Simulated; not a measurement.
# CrCl2, r2SCAN +U with spin-orbit coupling: a self-consistent calculation at fixed positions

Program: an electronic-structure code (development build), plane waves with its own PAW datasets. The cell is a crystal's, with a point defect. It was generated, and needn't be a real material.

## Input

Lengths are in Å, energies in eV and positions fractional. Keys for the starting density, mixing and convergence are left out.

```yaml
crystal:
  lattice:
    - [3.578251, -0.045288, -0.080706]
    - [-1.828346, 3.163573, 0.118758]
    - [-0.108246, -1.943189, 5.653181]
  atoms:
    - { symbol: Cr, position: [0.036622, 0.031729, 0.023749], spin: 3, spin_axis: [-0.0181, -0.32501, 0.94554] }
    - { symbol: Cl, position: [0.321232, 0.517639, 0.773287] }
    - { symbol: Cl, position: [0.756706, 0.488999, 0.219886] }
kpoints:
  mp_grid: { grid: [6, 6, 3], shift: [0.0, 0.5, 0.0] }
magnetization:
  noncollinear: true
  spin_orbit: true
scf:
  occupations: { method: fermi_dirac }
hamiltonian:
  pseudopotentials: { kind: paw_fr }
  xc: r2scan
  hubbard:
    projectors: all-electron-ortho-atomic
    sites: [{ species: Cr, l: d, u: 6.18, j: 0.93 }]
basis:
  ecutwfc: 500
```

## Result

- Free energy: -5550.4255 eV per cell, -1850.1418 eV per atom (its zero depends on the PAW datasets)
- Energy extrapolated to zero smearing: -5550.4255 eV per cell
- Valence electrons: 28
- k-points at the start of the run: 108
- Spin: spinor wavefunctions
- Total spin moment of the cell: about (-0.1, -1.3, 3.8) μB

Electrons near each atom are the smooth valence density's integral over a sphere (radii in Å: Cr 1.40, Cl 1.28). The spheres may overlap, only waves up to 11 Å⁻¹ are summed, and the values aren't ionic charges. The spin moments are the program's own, under a smooth weight round each atom that overlaps its neighbours', so an atom can show some of a neighbour's spin and they needn't add up to the total.

| Atom | Electrons | Spin moment (x, y, z), μB |
|---|---|---|
| Cr 1 | 13.19 | -0.06, -1.10, 3.19 |
| Cl 2 | 6.32 | 0.00, -0.02, 0.07 |
| Cl 3 | 6.42 | 0.00, -0.04, 0.13 |

Eigenvalues of the Hubbard occupation matrices (spin and orbital together):

- Cr 1 3d: 0.03 0.03 0.04 0.08 0.18 0.23 0.99 0.99 0.99 0.99

Long-wave Fourier components of the smooth valence density, as the integral over the cell of the density times exp(-iG·r), in electrons:

| h k l | d, Å | Re | Im |
|---|---|---|---|
| 0 0 1 | 5.696 | 13.9 | -1.71 |
| 1 -1 0 | 3.122 | 10.3 | -0.50 |
| 0 1 -1 | 3.058 | 8.86 | -0.46 |
| 1 0 0 | 3.019 | 7.72 | -1.78 |
| 0 1 0 | 2.994 | 2.11 | -1.70 |
| 1 0 -1 | 2.906 | 2.60 | 1.04 |
| 1 -1 1 | 2.885 | 2.73 | -0.36 |
| 0 0 2 | 2.848 | 2.59 | -2.94 |
| 1 -1 -1 | 2.611 | 13.8 | -0.34 |
| 1 0 1 | 2.479 | 12.3 | -4.11 |
| 0 1 -2 | 2.470 | 13.0 | 0.52 |
| 0 1 1 | 2.371 | 6.15 | -2.69 |
| 1 0 -2 | 2.302 | 7.03 | 0.70 |
| 1 -1 2 | 2.240 | 5.34 | -2.11 |

This state isn't known to be the ground state.
